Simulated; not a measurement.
# Pb4Li4K2, PBE: a self-consistent calculation at fixed positions

Program: an electronic-structure code (development build), plane waves with its own PAW datasets. The cell is a known structure type with other elements put in, then strained and with its atoms displaced. It was generated, and needn't be a real material.

## Input

Lengths are in Å, energies in eV and positions fractional. Keys for the starting density, mixing and convergence are left out.

```yaml
crystal:
  lattice:
    - [4.975068, 0.126045, 0.027394]
    - [0.126045, 4.741951, 0.033806]
    - [0.066349, 0.081879, 12.073188]
  atoms:
    - { symbol: Pb, position: [0.018445, 0.442457, 0.842973] }
    - { symbol: Pb, position: [0.471928, 0.954999, 0.154475] }
    - { symbol: Li, position: [0.055493, 0.972293, 0.018535] }
    - { symbol: Li, position: [0.538293, 0.490847, 0.993762] }
    - { symbol: Li, position: [0.988747, 0.50106, 0.616274] }
    - { symbol: Li, position: [0.48562, 0.004503, 0.374845] }
    - { symbol: K, position: [0.028155, 0.548575, 0.257584] }
    - { symbol: K, position: [0.584022, 0.964135, 0.728435] }
    - { symbol: Pb, position: [0.926834, 0.935466, 0.487698] }
    - { symbol: Pb, position: [0.450807, 0.487706, 0.508197] }
kpoints:
  mp_grid: { grid: [4, 4, 2], shift: [0.0, 0.5, 0.5] }
magnetization:
  spin_polarized: false
scf:
  occupations: { method: fermi_dirac }
  lower_state_search: "off"
hamiltonian:
  pseudopotentials: { kind: paw }
  xc: pbe
basis:
  ecutwfc: 420
```

## Result

- Free energy: -51519.9346 eV per cell, -5151.9935 eV per atom (its zero depends on the PAW datasets)
- Energy extrapolated to zero smearing: -51519.8107 eV per cell
- Valence electrons: 86
- k-points at the start of the run: 16
- Spin: not polarised

Electrons near each atom are the smooth valence density's integral over a sphere (radii in Å: Pb 1.40, Li 1.40, K 1.40). The spheres may overlap, only waves up to 11 Å⁻¹ are summed, and the values aren't ionic charges.

| Atom | Electrons |
|---|---|
| Pb 1 | 12.00 |
| Pb 2 | 12.06 |
| Li 3 | 2.55 |
| Li 4 | 2.48 |
| Li 5 | 2.86 |
| Li 6 | 2.81 |
| K 7 | 7.87 |
| K 8 | 7.87 |
| Pb 9 | 12.09 |
| Pb 10 | 12.06 |

Long-wave Fourier components of the smooth valence density, as its integral over the cell times exp(-iG·r), in electrons:

| h k l | d, Å | Re | Im |
|---|---|---|---|
| 0 0 1 | 12.072 | -11.8 | -0.64 |
| 0 0 2 | 6.036 | 4.97 | -1.22 |
| 1 0 0 | 4.970 | 0.24 | 0.33 |
| 0 1 0 | 4.737 | -0.42 | 6.36 |
| 1 0 1 | 4.613 | -4.05 | 2.59 |
| 1 0 -1 | 4.579 | 5.62 | -10.1 |
| 0 1 1 | 4.430 | 6.83 | -11.9 |
| 0 1 -1 | 4.389 | -5.64 | 4.56 |
| 0 0 3 | 4.024 | -27.3 | -0.97 |
| 1 0 2 | 3.856 | -2.11 | 16.6 |
| 1 0 -2 | 3.817 | -1.18 | -16.1 |
| 0 1 2 | 3.751 | 4.28 | -12.0 |
| 0 1 -2 | 3.702 | -5.89 | 12.6 |
| 1 1 0 | 3.521 | -13.2 | 7.32 |

This state isn't known to be the ground state.
